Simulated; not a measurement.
# NiHg, HSE06 with spin-orbit coupling: a self-consistent calculation at fixed positions

Program: an electronic-structure code (development build), plane waves with its own PAW datasets. The cell matches entry 7221171 of the Crystallography Open Database, at 1.002 times its volume per atom.

## Input

Lengths are in Å, energies in eV and positions fractional. Keys for the starting density, mixing and convergence are left out.

```yaml
crystal:
  lattice:
    - [2.986975, 0.0, 0.0]
    - [0.0, 2.986975, 0.0]
    - [0.0, 0.0, 3.142077]
  atoms:
    - { symbol: Ni, position: [0.5, 0.5, 0.5], spin: 2, spin_axis: [0.0, 0.0, 1.0] }
    - { symbol: Hg, position: [0.0, 0.0, 0.0] }
kpoints:
  mp_grid: { grid: [4, 4, 4], shift: [0, 0, 0] }
magnetization:
  noncollinear: true
  spin_orbit: true
scf:
  occupations: { method: fermi_dirac }
hamiltonian:
  pseudopotentials: { kind: paw_fr }
  xc: hse06
basis:
  ecutwfc: 420
```

## Result

The hybrid ran on the mesh above. Its free energy and density were then corrected to a 6×6×6 mesh, by adding the change that a PBE run showed between the two meshes.

- Free energy: -19669.2604 eV per cell, -9834.6302 eV per atom (its zero depends on the PAW datasets)
- Valence electrons: 38
- k-points at the start of the run: 18
- Spin: spinor wavefunctions, with every site's spin moment under 0.01 μB

Electrons near each atom are the smooth valence density's integral over a sphere (radii in Å: Ni 1.38, Hg 1.40). The spheres may overlap, only waves up to 11 Å⁻¹ are summed, and the values aren't ionic charges.

| Atom | Electrons |
|---|---|
| Ni 1 | 17.80 |
| Hg 2 | 18.93 |

Long-wave Fourier components of the smooth valence density, as its integral over the cell times exp(-iG·r), in electrons:

| h k l | d, Å | Re | Im |
|---|---|---|---|
| 0 0 1 | 3.142 | -1.05 | 0.00 |
| 0 1 0 | 2.987 | -1.24 | 0.00 |
| 1 0 0 | 2.987 | -1.24 | 0.00 |
| 0 1 1 | 2.165 | 19.9 | 0.00 |
| 0 1 -1 | 2.165 | 19.9 | 0.00 |
| 1 0 1 | 2.165 | 19.9 | 0.00 |
| 1 0 -1 | 2.165 | 19.9 | 0.00 |
| 1 1 0 | 2.112 | 19.4 | 0.00 |
| 1 -1 0 | 2.112 | 19.4 | 0.00 |
| 1 1 1 | 1.753 | -3.27 | 0.00 |
| 1 1 -1 | 1.753 | -3.27 | 0.00 |
| 1 -1 1 | 1.753 | -3.27 | 0.00 |
| 1 -1 -1 | 1.753 | -3.27 | 0.00 |
| 0 0 2 | 1.571 | 13.2 | 0.00 |

A later search on this cell and these settings reached a lower state, so the state above isn't the ground state.
